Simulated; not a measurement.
# LaH2, a composed functional: a self-consistent calculation at fixed positions

Program: an electronic-structure code (development build), plane waves with its own PAW datasets. The cell is a known structure type with other elements put in, then strained and with its atoms displaced. It was generated, and needn't be a real material.

## Input

Lengths are in Å, energies in eV and positions fractional. Keys for the starting density, mixing and convergence are left out.

```yaml
crystal:
  lattice:
    - [-2.010692, 2.01261, 2.519209]
    - [2.086588, -2.036135, 2.600248]
    - [2.031817, 2.05726, -2.538385]
  atoms:
    - { symbol: La, position: [0.991221, 0.954849, 0.028616] }
    - { symbol: H, position: [0.732648, 0.252826, 0.440545] }
    - { symbol: H, position: [0.271722, 0.764385, 0.56235] }
kpoints:
  mp_grid: { grid: [6, 6, 6], shift: [0.5, 0.0, 0.0] }
magnetization:
  spin_polarized: false
scf:
  occupations: { method: cold, width: 0.0903 }
  lower_state_search: "off"
hamiltonian:
  pseudopotentials: { kind: paw }
  xc: { exchange: { slater: 0.46, b88: 0.54 }, correlation: lyp }
basis:
  ecutwfc: 420
```

## Result

- Free energy: -6180.3838 eV per cell, -2060.1279 eV per atom (its zero depends on the PAW datasets)
- Energy extrapolated to zero smearing: -6180.3836 eV per cell
- Valence electrons: 13
- k-points at the start of the run: 108
- Spin: not polarised

Electrons near each atom are the smooth valence density's integral over a sphere (radii in Å: La 1.40, H 0.66). The spheres may overlap, only waves up to 11 Å⁻¹ are summed, and the values aren't ionic charges.

| Atom | Electrons |
|---|---|
| La 1 | 8.24 |
| H 2 | 0.69 |
| H 3 | 0.68 |

Long-wave Fourier components of the smooth valence density, as its integral over the cell times exp(-iG·r), in electrons:

| h k l | d, Å | Re | Im |
|---|---|---|---|
| 0 1 0 | 3.256 | 4.43 | 1.25 |
| 0 1 -1 | 3.200 | 4.51 | 1.94 |
| 1 0 0 | 3.171 | 4.14 | 0.24 |
| 1 0 -1 | 3.162 | 3.80 | 1.00 |
| 0 0 1 | 2.910 | 2.35 | -0.67 |
| 1 -1 0 | 2.879 | 2.15 | -0.93 |
| 1 1 -1 | 2.559 | 1.27 | 1.57 |
| 1 -1 -1 | 2.058 | 2.62 | -0.03 |
| 1 -1 1 | 2.035 | 2.35 | -0.59 |
| 0 2 -1 | 1.939 | 1.82 | 0.79 |
| 1 1 0 | 1.935 | 2.10 | 0.37 |
| 1 1 -2 | 1.908 | 1.66 | 0.73 |
| 2 0 -1 | 1.887 | 1.95 | 0.31 |
| 0 1 1 | 1.748 | 0.43 | 0.10 |

This state isn't known to be the ground state.
